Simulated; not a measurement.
# C3Mo2Ho2, PBE: a self-consistent calculation at fixed positions

Program: an electronic-structure code (development build), plane waves with its own PAW datasets. The cell is strained, with displaced atoms. It was generated, and needn't be a real material.

## Input

Lengths are in Å, energies in eV and positions fractional. Keys for the starting density, mixing and convergence are left out.

```yaml
crystal:
  lattice:
    - [-0.001045, 3.196813, -0.019462]
    - [5.85717, -1.600234, -0.075866]
    - [2.179373, 0.030197, -4.976682]
  atoms:
    - { symbol: C, position: [0.768867, 0.493769, 0.736827] }
    - { symbol: C, position: [0.225785, 0.495563, 0.263737] }
    - { symbol: C, position: [0.006758, 0.987841, 0.012623] }
    - { symbol: Mo, position: [0.164791, 0.317366, 0.676028] }
    - { symbol: Mo, position: [0.868067, 0.701982, 0.329721] }
    - { symbol: Ho, position: [0.413502, 0.778739, 0.829373] }
    - { symbol: Ho, position: [0.642658, 0.233393, 0.152815] }
kpoints:
  mp_grid: { grid: [6, 4, 4], shift: [0.0, 0.0, 0.0] }
magnetization:
  spin_polarized: false
scf:
  occupations: { method: fermi_dirac }
  lower_state_search: "off"
hamiltonian:
  pseudopotentials: { kind: paw }
  xc: pbe
basis:
  ecutwfc: 420
```

## Result

- Free energy: -33298.8412 eV per cell, -4756.9773 eV per atom (its zero depends on the PAW datasets)
- Energy extrapolated to zero smearing: -33298.2501 eV per cell
- Valence electrons: 82
- k-points at the start of the run: 52
- Spin: not polarised

Electrons near each atom are the smooth valence density's integral over a sphere (radii in Å: C 1.06, Mo 1.40, Ho 1.40). The spheres may overlap, only waves up to 11 Å⁻¹ are summed, and the values aren't ionic charges.

| Atom | Electrons |
|---|---|
| C 1 | 4.23 |
| C 2 | 4.04 |
| C 3 | 4.15 |
| Mo 4 | 13.44 |
| Mo 5 | 13.49 |
| Ho 6 | 19.29 |
| Ho 7 | 19.40 |

Long-wave Fourier components of the smooth valence density, as the integral over the cell of the density times exp(-iG·r), in electrons:

| h k l | d, Å | Re | Im |
|---|---|---|---|
| 0 1 0 | 5.330 | -6.45 | 0.33 |
| 0 0 1 | 4.944 | 11.0 | 0.94 |
| 0 1 1 | 4.733 | -1.11 | -2.17 |
| 1 -1 0 | 3.067 | -10.4 | 2.24 |
| 1 0 0 | 3.057 | -7.82 | 2.57 |
| 0 1 -1 | 3.049 | 17.4 | -1.49 |
| 0 2 1 | 2.902 | -21.4 | 1.09 |
| 1 0 1 | 2.767 | 8.02 | -1.58 |
| 1 -1 -1 | 2.741 | 8.66 | -0.93 |
| 0 1 2 | 2.712 | -25.1 | -1.07 |
| 0 2 0 | 2.665 | -27.5 | 3.67 |
| 1 -1 1 | 2.489 | -28.9 | 2.12 |
| 0 0 2 | 2.472 | -19.0 | -1.23 |
| 1 0 -1 | 2.460 | -28.1 | 6.32 |

This state isn't known to be the ground state. Spin polarisation was switched off, and a magnetic state may lie much lower.
